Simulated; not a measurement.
# Mn2Se2, HSE06: a self-consistent calculation at fixed positions

Program: an electronic-structure code (development build), plane waves with its own PAW datasets. The cell is strained, with displaced atoms. It was generated, and needn't be a real material.

## Input

Lengths are in Å, energies in eV and positions fractional. Keys for the starting density, mixing and convergence are left out.

```yaml
crystal:
  lattice:
    - [1.950354, 3.263059, 0.070388]
    - [-2.184989, 3.398526, -0.049982]
    - [0.196332, 0.019216, 6.495285]
  atoms:
    - { symbol: Mn, position: [0.32587, 0.363019, 0.014307], spin: 4.5 }
    - { symbol: Mn, position: [0.656075, 0.670056, 0.507838], spin: 4.5 }
    - { symbol: Se, position: [0.319064, 0.345802, 0.391123] }
    - { symbol: Se, position: [0.651217, 0.683601, 0.866439] }
kpoints:
  mp_grid: { grid: [5, 5, 3], shift: [0, 0, 0] }
magnetization:
  spin_polarized: true
scf:
  occupations: { method: fermi_dirac }
hamiltonian:
  pseudopotentials: { kind: paw }
  xc: hse06
basis:
  ecutwfc: 420
```

## Result

- Free energy: -18740.4958 eV per cell, -4685.1240 eV per atom (its zero depends on the PAW datasets)
- Energy extrapolated to zero smearing: -18740.4958 eV per cell
- Valence electrons: 62
- k-points at the start of the run: 38
- Spin: collinear
- Total spin moment of the cell: about 0.0 μB

Electrons near each atom are the smooth valence density's integral over a sphere (radii in Å: Mn 1.40, Se 1.40). The spheres may overlap, only waves up to 11 Å⁻¹ are summed, and the values aren't ionic charges. The spin moments are the program's own, from other spheres that don't overlap.

| Atom | Electrons | Spin moment, μB |
|---|---|---|
| Mn 1 | 14.13 | -4.21 |
| Mn 2 | 14.35 | 4.13 |
| Se 3 | 15.41 | 0.04 |
| Se 4 | 15.38 | -0.02 |

Long-wave Fourier components of the smooth valence density, as its integral over the cell times exp(-iG·r), in electrons:

| h k l | d, Å | Re | Im |
|---|---|---|---|
| 0 0 1 | 6.487 | -1.61 | 1.10 |
| 0 1 0 | 3.616 | -24.8 | 2.46 |
| 1 0 0 | 3.401 | -23.1 | -1.75 |
| 1 1 0 | 3.325 | -21.0 | 0.41 |
| 0 0 2 | 3.243 | 22.4 | 19.7 |
| 0 1 -1 | 3.224 | 15.1 | -4.19 |
| 0 1 1 | 3.097 | -14.5 | -2.15 |
| 1 0 1 | 3.081 | -14.1 | -5.79 |
| 1 1 1 | 2.970 | 15.7 | 4.58 |
| 1 1 -1 | 2.948 | -12.6 | 5.54 |
| 1 0 -1 | 2.948 | 14.3 | -2.38 |
| 0 1 -2 | 2.473 | -9.49 | 6.25 |
| 1 0 2 | 2.413 | -9.13 | -10.8 |
| 0 1 2 | 2.360 | -11.9 | -8.55 |

This state isn't known to be the ground state.
